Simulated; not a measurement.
# TiCl3Cs, PBE +U: a self-consistent calculation at fixed positions

Program: an electronic-structure code (development build), plane waves with its own PAW datasets. The cell is a known structure type with other elements put in, at an estimated volume. It was generated, and needn't be a real material.

## Input

Lengths are in Å, energies in eV and positions fractional. Keys for the starting density, mixing and convergence are left out.

```yaml
crystal:
  lattice:
    - [5.28649504, 0.0, 0.0]
    - [0.0, 5.28649504, 0.0]
    - [0.0, 0.0, 5.28649504]
  atoms:
    - { symbol: Ti, position: [0.0, 0.0, 0.0], spin: 2.0 }
    - { symbol: Cl, position: [0.5, 0.0, 0.0] }
    - { symbol: Cl, position: [0.0, 0.5, 0.0] }
    - { symbol: Cl, position: [0.0, 0.0, 0.5] }
    - { symbol: Cs, position: [0.5, 0.5, 0.5] }
kpoints:
  mp_grid: { grid: [4, 4, 4], shift: [0.5, 0.5, 0.5] }
magnetization:
  spin_polarized: true
scf:
  occupations: { method: fermi_dirac }
hamiltonian:
  pseudopotentials: { kind: paw }
  xc: pbe
  hubbard:
    projectors: all-electron-ortho-atomic
    sites: [{ species: Ti, l: d, u_eff: 3.05 }]
basis:
  ecutwfc: 420
```

## Result

- Free energy: -11415.9704 eV per cell, -2283.1941 eV per atom (its zero depends on the PAW datasets)
- Energy extrapolated to zero smearing: -11415.9704 eV per cell
- Valence electrons: 42
- k-points at the start of the run: 32 (the crystal's symmetry wasn't imposed)
- Spin: collinear
- Total spin moment of the cell: about 2.0 μB

Electrons near each atom are the smooth valence density's integral over a sphere (radii in Å: Ti 1.40, Cl 1.28, Cs 1.40). The spheres may overlap, only waves up to 11 Å⁻¹ are summed, and the values aren't ionic charges. The spin moments are the program's own, from other spheres that don't overlap.

| Atom | Electrons | Spin moment, μB |
|---|---|---|
| Ti 1 | 10.51 | 1.63 |
| Cl 2 | 6.25 | 0.00 |
| Cl 3 | 6.25 | 0.00 |
| Cl 4 | 6.25 | 0.00 |
| Cs 5 | 6.68 | 0.00 |

Eigenvalues of the Hubbard occupation matrices (spin up; spin down):

- Ti 1 3d: 0.04 0.11 0.11 0.99 0.99; 0.03 0.03 0.04 0.10 0.10

Long-wave Fourier components of the smooth valence density, as its integral over the cell times exp(-iG·r), in electrons:

| h k l | d, Å | Re | Im |
|---|---|---|---|
| 0 0 1 | 5.287 | 9.40 | 0.00 |
| 0 1 0 | 5.287 | 9.40 | 0.00 |
| 1 0 0 | 5.287 | 9.40 | 0.00 |
| 0 1 1 | 3.738 | 8.09 | 0.00 |
| 0 1 -1 | 3.738 | 8.02 | 0.00 |
| 1 0 1 | 3.738 | 8.09 | 0.00 |
| 1 0 -1 | 3.738 | 8.02 | 0.00 |
| 1 1 0 | 3.738 | 8.09 | 0.00 |
| 1 -1 0 | 3.738 | 8.02 | 0.00 |
| 1 1 1 | 3.052 | -6.56 | 0.00 |
| 1 1 -1 | 3.052 | -6.61 | 0.00 |
| 1 -1 1 | 3.052 | -6.61 | 0.00 |
| 1 -1 -1 | 3.052 | -6.61 | 0.00 |
| 0 0 2 | 2.643 | 17.4 | 0.00 |

This state isn't known to be the ground state.
